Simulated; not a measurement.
# Pb2SrI2, BLYP: a self-consistent calculation at fixed positions

Program: an electronic-structure code (development build), plane waves with its own PAW datasets. The cell is a known structure type with other elements put in, then strained and with its atoms displaced. It was generated, and needn't be a real material.

## Input

Lengths are in Å, energies in eV and positions fractional. Keys for the starting density, mixing and convergence are left out.

```yaml
crystal:
  lattice:
    - [0.036876, 4.959392, -0.014903]
    - [5.025832, 0.036876, -0.038497]
    - [2.579648, 2.516829, -6.42281]
  atoms:
    - { symbol: Pb, position: [0.378673, 0.323068, 0.244395] }
    - { symbol: Pb, position: [0.633867, 0.729175, 0.723352] }
    - { symbol: Sr, position: [0.011723, 0.020626, 0.008691] }
    - { symbol: I, position: [0.758546, 0.279776, 0.50666] }
    - { symbol: I, position: [0.241463, 0.716301, 0.4834] }
kpoints:
  mp_grid: { grid: [4, 4, 3], shift: [0.5, 0.0, 0.5] }
magnetization:
  spin_polarized: false
scf:
  occupations: { method: fermi_dirac }
  lower_state_search: "off"
hamiltonian:
  pseudopotentials: { kind: paw }
  xc: blyp
basis:
  ecutwfc: 420
```

## Result

- Free energy: -42484.5730 eV per cell, -8496.9146 eV per atom (its zero depends on the PAW datasets)
- Energy extrapolated to zero smearing: -42484.5057 eV per cell
- Valence electrons: 72
- k-points at the start of the run: 24
- Spin: not polarised

Electrons near each atom are the smooth valence density's integral over a sphere (radii in Å: Pb 1.40, Sr 1.40, I 1.40). The spheres may overlap, only waves up to 11 Å⁻¹ are summed, and the values aren't ionic charges.

| Atom | Electrons |
|---|---|
| Pb 1 | 12.14 |
| Pb 2 | 12.20 |
| Sr 3 | 7.97 |
| I 4 | 15.31 |
| I 5 | 15.27 |

Long-wave Fourier components of the smooth valence density, as its integral over the cell times exp(-iG·r), in electrons:

| h k l | d, Å | Re | Im |
|---|---|---|---|
| 0 0 1 | 6.396 | -23.2 | -1.53 |
| 0 1 1 | 4.701 | -5.88 | 0.31 |
| 0 1 0 | 4.653 | -4.66 | 0.07 |
| 1 0 1 | 4.633 | -10.8 | -1.82 |
| 1 0 0 | 4.615 | -6.49 | 0.07 |
| 1 1 1 | 3.556 | -0.86 | -3.95 |
| 1 -1 0 | 3.504 | -2.02 | 2.49 |
| 0 1 2 | 3.276 | 4.19 | -1.45 |
| 1 0 2 | 3.242 | 21.7 | 1.40 |
| 0 1 -1 | 3.227 | 22.9 | -4.51 |
| 1 0 -1 | 3.224 | 17.5 | -1.82 |
| 0 0 2 | 3.198 | 10.6 | -2.43 |
| 1 1 2 | 3.128 | 29.5 | -0.01 |
| 1 1 0 | 3.088 | 17.5 | 0.79 |

This state isn't known to be the ground state.
